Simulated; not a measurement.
# Zn4As3K, a composed functional: a self-consistent calculation at fixed positions

Program: an electronic-structure code (development build), plane waves with its own PAW datasets. The cell is a known structure type with other elements put in, then strained and with its atoms displaced. It was generated, and needn't be a real material.

## Input

Lengths are in Å, energies in eV and positions fractional. Keys for the starting density, mixing and convergence are left out.

```yaml
crystal:
  lattice:
    - [2.149812, 3.7447, -0.00584]
    - [-2.14547, 3.742193, 0.003918]
    - [-0.027569, -2.498602, 11.521664]
  atoms:
    - { symbol: Zn, position: [0.104299, 0.083604, 0.266171] }
    - { symbol: Zn, position: [0.921381, 0.918262, 0.739186] }
    - { symbol: Zn, position: [0.297838, 0.311407, 0.902549] }
    - { symbol: Zn, position: [0.690742, 0.704763, 0.101771] }
    - { symbol: As, position: [0.236791, 0.228341, 0.688198] }
    - { symbol: As, position: [0.766677, 0.791153, 0.317438] }
    - { symbol: As, position: [0.977718, 0.026631, 0.998828] }
    - { symbol: K, position: [0.51441, 0.500389, 0.506454] }
kpoints:
  mp_grid: { grid: [5, 5, 2], shift: [0.0, 0.5, 0.0] }
magnetization:
  spin_polarized: false
scf:
  occupations: { method: fermi_dirac }
  lower_state_search: "off"
hamiltonian:
  pseudopotentials: { kind: paw }
  xc: { exchange: { pbe: 0.53, rpbe: 0.47 }, correlation: pbe }
basis:
  ecutwfc: 420
```

## Result

- Free energy: -29404.9423 eV per cell, -3675.6178 eV per atom (its zero depends on the PAW datasets)
- Energy extrapolated to zero smearing: -29404.9392 eV per cell
- Valence electrons: 102
- k-points at the start of the run: 26
- Spin: not polarised

Electrons near each atom are the smooth valence density's integral over a sphere (radii in Å: Zn 1.40, As 1.40, K 1.40). The spheres may overlap, only waves up to 11 Å⁻¹ are summed, and the values aren't ionic charges.

| Atom | Electrons |
|---|---|
| Zn 1 | 11.17 |
| Zn 2 | 11.17 |
| Zn 3 | 11.11 |
| Zn 4 | 11.07 |
| As 5 | 14.20 |
| As 6 | 14.18 |
| As 7 | 13.99 |
| K 8 | 7.90 |

Long-wave Fourier components of the smooth valence density, as its integral over the cell times exp(-iG·r), in electrons:

| h k l | d, Å | Re | Im |
|---|---|---|---|
| 0 0 1 | 11.521 | 11.4 | 0.43 |
| 0 0 2 | 5.761 | -12.1 | 0.77 |
| 0 0 3 | 3.840 | 26.4 | -0.17 |
| 1 1 -1 | 3.722 | 18.8 | -1.31 |
| 1 0 0 | 3.704 | 16.9 | 0.64 |
| 0 1 0 | 3.704 | 19.8 | -1.97 |
| 1 1 0 | 3.658 | -10.5 | 0.19 |
| 1 0 -1 | 3.647 | -11.0 | -0.25 |
| 0 1 -1 | 3.638 | -12.5 | -0.13 |
| 1 1 -2 | 3.436 | 31.0 | -0.58 |
| 0 1 1 | 3.424 | 29.3 | -3.50 |
| 1 0 1 | 3.417 | 29.7 | 1.51 |
| 1 1 1 | 3.291 | -14.8 | 1.46 |
| 1 0 -2 | 3.287 | -14.5 | 1.39 |

This state isn't known to be the ground state.
